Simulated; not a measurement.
# Ba3Se3Na3, PBE: a self-consistent calculation at fixed positions

Program: an electronic-structure code (development build), plane waves with its own PAW datasets. The cell is a known structure type with other elements put in, at an estimated volume. It was generated, and needn't be a real material.

## Input

Lengths are in Å, energies in eV and positions fractional. Keys for the starting density, mixing and convergence are left out.

```yaml
crystal:
  lattice:
    - [4.148568, 7.185529, 0.0]
    - [-4.148568, 7.185529, 0.0]
    - [0.0, 0.0, 4.886323]
  atoms:
    - { symbol: Ba, position: [0.58525, 0.41475, 0.5] }
    - { symbol: Ba, position: [0.41475, 0.0, 0.5] }
    - { symbol: Ba, position: [0.0, 0.58525, 0.5] }
    - { symbol: Se, position: [0.33333, 0.33334, 0.0] }
    - { symbol: Se, position: [0.66667, 0.66666, 0.0] }
    - { symbol: Na, position: [0.238, 0.762, 0.0] }
    - { symbol: Na, position: [0.762, 0.0, 0.0] }
    - { symbol: Na, position: [0.0, 0.238, 0.0] }
    - { symbol: Se, position: [0.0, 0.0, 0.5] }
kpoints:
  mp_grid: { grid: [3, 3, 4], shift: [0.0, 0.0, 0.0] }
magnetization:
  spin_polarized: false
scf:
  occupations: { method: fermi_dirac }
  lower_state_search: "off"
hamiltonian:
  pseudopotentials: { kind: paw }
  xc: pbe
basis:
  ecutwfc: 420
```

## Result

- Free energy: -38724.5490 eV per cell, -4302.7277 eV per atom (its zero depends on the PAW datasets)
- Energy extrapolated to zero smearing: -38724.4148 eV per cell
- Valence electrons: 105
- k-points at the start of the run: 9
- Spin: not polarised

Electrons near each atom are the smooth valence density's integral over a sphere (radii in Å: Ba 1.40, Se 1.40, Na 1.40). The spheres may overlap, only waves up to 11 Å⁻¹ are summed, and the values aren't ionic charges.

| Atom | Electrons |
|---|---|
| Ba 1 | 7.36 |
| Ba 2 | 7.36 |
| Ba 3 | 7.36 |
| Se 4 | 14.95 |
| Se 5 | 14.95 |
| Na 6 | 8.28 |
| Na 7 | 8.28 |
| Na 8 | 8.28 |
| Se 9 | 14.93 |

Long-wave Fourier components of the smooth valence density, as its integral over the cell times exp(-iG·r), in electrons:

| h k l | d, Å | Re | Im |
|---|---|---|---|
| 1 1 0 | 7.186 | 3.85 | 0.00 |
| 0 1 0 | 7.186 | 3.85 | 0.00 |
| 1 0 0 | 7.186 | 3.85 | 0.00 |
| 0 0 1 | 4.886 | 18.1 | 0.00 |
| 1 2 0 | 4.149 | 26.1 | 3.47 |
| 2 1 0 | 4.149 | 26.1 | -3.47 |
| 1 -1 0 | 4.149 | 26.1 | 3.47 |
| 1 1 1 | 4.041 | -13.5 | 0.00 |
| 1 1 -1 | 4.041 | -13.5 | 0.00 |
| 0 1 1 | 4.041 | -13.5 | 0.00 |
| 0 1 -1 | 4.041 | -13.5 | 0.00 |
| 1 0 1 | 4.041 | -13.5 | 0.00 |
| 1 0 -1 | 4.041 | -13.5 | 0.00 |
| 2 2 0 | 3.593 | 1.92 | 0.00 |

This state isn't known to be the ground state.
